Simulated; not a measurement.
# C4N8Hg4, PBE: a self-consistent calculation at fixed positions

Program: an electronic-structure code (development build), plane waves with its own PAW datasets. The cell matches entry 4344236 of the Crystallography Open Database, at 0.989 times its volume per atom.

## Input

Lengths are in Å, energies in eV and positions fractional. Keys for the starting density, mixing and convergence are left out.

```yaml
crystal:
  lattice:
    - [6.826246, 0.0, 0.0]
    - [0.0, 6.953365, 0.0]
    - [-2.179824, 0.0, 5.082959]
  atoms:
    - { symbol: C, position: [0.2313, 0.1197, 0.4342] }
    - { symbol: C, position: [0.2687, 0.6197, 0.5658] }
    - { symbol: C, position: [0.7687, 0.8803, 0.5658] }
    - { symbol: C, position: [0.7313, 0.3803, 0.4342] }
    - { symbol: "N", position: [0.218, 0.1267, 0.1846] }
    - { symbol: "N", position: [0.282, 0.6267, 0.8154] }
    - { symbol: "N", position: [0.782, 0.8733, 0.8154] }
    - { symbol: "N", position: [0.718, 0.3733, 0.1846] }
    - { symbol: "N", position: [0.2996, 0.122, 0.6536] }
    - { symbol: "N", position: [0.2004, 0.622, 0.3464] }
    - { symbol: "N", position: [0.7004, 0.878, 0.3464] }
    - { symbol: "N", position: [0.7996, 0.378, 0.6536] }
    - { symbol: Hg, position: [0.7578, 0.1338, 0.9949] }
    - { symbol: Hg, position: [0.7422, 0.6338, 0.0051] }
    - { symbol: Hg, position: [0.2422, 0.8662, 0.0051] }
    - { symbol: Hg, position: [0.2578, 0.3662, 0.9949] }
kpoints:
  mp_grid: { grid: [3, 3, 4], shift: [0.5, 0.0, 0.0] }
magnetization:
  spin_polarized: false
scf:
  occupations: { method: cold, width: 0.0746 }
  lower_state_search: "off"
hamiltonian:
  pseudopotentials: { kind: paw }
  xc: pbe
basis:
  ecutwfc: 420
```

## Result

- Free energy: -59318.8941 eV per cell, -3707.4309 eV per atom (its zero depends on the PAW datasets)
- Energy extrapolated to zero smearing: -59318.8941 eV per cell
- Valence electrons: 136
- k-points at the start of the run: 14
- Spin: not polarised

Electrons near each atom are the smooth valence density's integral over a sphere (radii in Å: C 1.06, N 1.02, Hg 1.40). The spheres may overlap, only waves up to 11 Å⁻¹ are summed, and the values aren't ionic charges.

| Atom | Electrons |
|---|---|
| C 1 | 5.31 |
| C 2 | 5.31 |
| C 3 | 5.31 |
| C 4 | 5.31 |
| N 5 | 5.21 |
| N 6 | 5.21 |
| N 7 | 5.21 |
| N 8 | 5.21 |
| N 9 | 5.47 |
| N 10 | 5.47 |
| N 11 | 5.47 |
| N 12 | 5.47 |
| Hg 13 | 18.67 |
| Hg 14 | 18.67 |
| Hg 15 | 18.67 |
| Hg 16 | 18.67 |

Long-wave Fourier components of the smooth valence density, as its integral over the cell times exp(-iG·r), in electrons:

| h k l | d, Å | Re | Im |
|---|---|---|---|
| 0 0 1 | 5.083 | 52.0 | 0.00 |
| 1 1 0 | 4.658 | 1.67 | 0.00 |
| 1 -1 0 | 4.658 | 1.67 | 0.00 |
| 0 1 1 | 4.104 | -2.88 | 0.00 |
| 0 1 -1 | 4.104 | 2.88 | 0.00 |
| 1 1 -1 | 4.080 | 9.58 | 0.00 |
| 1 -1 -1 | 4.080 | 9.58 | 0.00 |
| 0 2 0 | 3.477 | -5.17 | 0.00 |
| 2 0 -1 | 3.317 | -30.1 | 0.00 |
| 2 0 0 | 3.137 | -84.4 | 0.00 |
| 1 2 0 | 3.041 | 14.6 | 0.00 |
| 1 -2 0 | 3.041 | -14.6 | 0.00 |
| 1 1 1 | 3.022 | -0.68 | 0.00 |
| 1 -1 1 | 3.022 | -0.68 | 0.00 |

This state isn't known to be the ground state.
